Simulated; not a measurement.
# AgCa2N2, a composed functional: a self-consistent calculation at fixed positions

Program: an electronic-structure code (development build), plane waves with its own PAW datasets. The cell is a known structure type with other elements put in, then strained and with its atoms displaced. It was generated, and needn't be a real material.

## Input

Lengths are in Å, energies in eV and positions fractional. Keys for the starting density, mixing and convergence are left out.

```yaml
crystal:
  lattice:
    - [-0.047354, 3.644137, 0.025602]
    - [3.681906, -0.047354, 0.001951]
    - [1.813829, 1.753172, -6.449249]
  atoms:
    - { symbol: Ag, position: [0.999859, 0.991345, 0.005305] }
    - { symbol: Ca, position: [0.333938, 0.326308, 0.32756] }
    - { symbol: Ca, position: [0.65433, 0.655233, 0.676323] }
    - { symbol: "N", position: [0.144309, 0.144509, 0.706931] }
    - { symbol: "N", position: [0.850294, 0.856664, 0.28933] }
kpoints:
  mp_grid: { grid: [3, 3, 2], shift: [0, 0, 0] }
magnetization:
  spin_polarized: false
scf:
  occupations: { method: fermi_dirac }
hamiltonian:
  pseudopotentials: { kind: paw }
  xc:
    exchange: pbe
    correlation: pbe
    exx: { coeff: 0.158, omega: 0.29 }
basis:
  ecutwfc: 420
```

## Result

The hybrid ran on the mesh above. Its free energy and density were then corrected to a 5×5×3 mesh, by adding the change that a PBE run showed between the two meshes.

- Free energy: -11996.1178 eV per cell, -2399.2236 eV per atom (its zero depends on the PAW datasets)
- Valence electrons: 49
- k-points at the start of the run: 10
- Spin: not polarised

Electrons near each atom are the smooth valence density's integral over a sphere (radii in Å: Ag 1.40, Ca 1.40, N 1.02). The spheres may overlap, only waves up to 11 Å⁻¹ are summed, and the values aren't ionic charges.

| Atom | Electrons |
|---|---|
| Ag 1 | 18.74 |
| Ca 2 | 8.51 |
| Ca 3 | 8.49 |
| N 4 | 4.78 |
| N 5 | 4.85 |

Long-wave Fourier components of the smooth valence density, as its integral over the cell times exp(-iG·r), in electrons:

| h k l | d, Å | Re | Im |
|---|---|---|---|
| 0 0 1 | 6.463 | 6.94 | -0.50 |
| 0 1 0 | 3.542 | 12.3 | 0.36 |
| 0 1 1 | 3.539 | 12.0 | 0.03 |
| 1 0 0 | 3.519 | 11.9 | -0.17 |
| 1 0 1 | 3.494 | 12.3 | -0.47 |
| 0 0 2 | 3.231 | -0.19 | -0.87 |
| 1 0 -1 | 2.801 | 16.5 | 0.89 |
| 0 1 -1 | 2.800 | 16.5 | 1.88 |
| 0 1 2 | 2.797 | 16.4 | 0.10 |
| 1 0 2 | 2.763 | 16.4 | -0.89 |
| 1 -1 0 | 2.623 | 27.2 | -0.68 |
| 1 1 1 | 2.557 | 26.5 | 1.18 |
| 1 -1 -1 | 2.439 | 4.83 | -0.18 |
| 1 -1 1 | 2.423 | 4.54 | -0.81 |

This state isn't known to be the ground state.
